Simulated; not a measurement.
# Ga4Se3N2, PBE: a self-consistent calculation at fixed positions

Program: an electronic-structure code (development build), plane waves with its own PAW datasets. The cell is a known structure type with other elements put in, at an estimated volume. It was generated, and needn't be a real material.

## Input

Lengths are in Å, energies in eV and positions fractional. Keys for the starting density, mixing and convergence are left out.

```yaml
crystal:
  lattice:
    - [0.0, 3.722265, 0.0]
    - [6.294527, -1.861133, 0.0]
    - [0.031153, 1.861133, -7.438687]
  atoms:
    - { symbol: Ga, position: [0.11416, 0.86915, 0.64083] }
    - { symbol: Ga, position: [0.88584, 0.13085, 0.35917] }
    - { symbol: Se, position: [0.0, 0.0, 0.0] }
    - { symbol: "N", position: [0.2887, 0.9376, 0.3602] }
    - { symbol: "N", position: [0.7113, 0.0624, 0.6398] }
    - { symbol: Se, position: [0.39381, 0.55982, 0.7722] }
    - { symbol: Se, position: [0.60619, 0.44018, 0.2278] }
    - { symbol: Ga, position: [0.29206, 0.73251, 0.14839] }
    - { symbol: Ga, position: [0.70794, 0.26749, 0.85161] }
kpoints:
  mp_grid: { grid: [5, 3, 3], shift: [0.5, 0.5, 0.0] }
magnetization:
  spin_polarized: false
scf:
  occupations: { method: fermi_dirac }
  lower_state_search: "off"
hamiltonian:
  pseudopotentials: { kind: paw }
  xc: pbe
basis:
  ecutwfc: 420
```

## Result

- Free energy: -32307.4192 eV per cell, -3589.7132 eV per atom (its zero depends on the PAW datasets)
- Energy extrapolated to zero smearing: -32307.3921 eV per cell
- Valence electrons: 110
- k-points at the start of the run: 23
- Spin: not polarised

Electrons near each atom are the smooth valence density's integral over a sphere (radii in Å: Ga 1.40, Se 1.40, N 1.02). The spheres may overlap, only waves up to 11 Å⁻¹ are summed, and the values aren't ionic charges.

| Atom | Electrons |
|---|---|
| Ga 1 | 11.85 |
| Ga 2 | 11.85 |
| Se 3 | 15.02 |
| N 4 | 4.68 |
| N 5 | 4.68 |
| Se 6 | 14.90 |
| Se 7 | 14.90 |
| Ga 8 | 11.90 |
| Ga 9 | 11.90 |

Long-wave Fourier components of the smooth valence density, as its integral over the cell times exp(-iG·r), in electrons:

| h k l | d, Å | Re | Im |
|---|---|---|---|
| 0 0 1 | 7.439 | 12.1 | 0.00 |
| 0 1 0 | 6.295 | 9.42 | 0.00 |
| 0 1 1 | 4.815 | -8.17 | 0.00 |
| 0 1 -1 | 4.795 | -3.73 | 0.00 |
| 0 0 2 | 3.719 | -22.4 | 0.00 |
| 1 0 1 | 3.472 | 1.90 | 0.00 |
| 1 -1 0 | 3.472 | 1.91 | 0.00 |
| 1 0 0 | 3.470 | 0.87 | 0.00 |
| 1 -1 1 | 3.470 | 0.87 | 0.00 |
| 0 1 2 | 3.208 | 54.4 | 0.00 |
| 0 1 -2 | 3.196 | 2.48 | 0.00 |
| 0 2 0 | 3.147 | 13.4 | 0.00 |
| 0 2 1 | 2.903 | 1.53 | 0.00 |
| 1 0 2 | 2.899 | 7.95 | 0.00 |

This state isn't known to be the ground state.
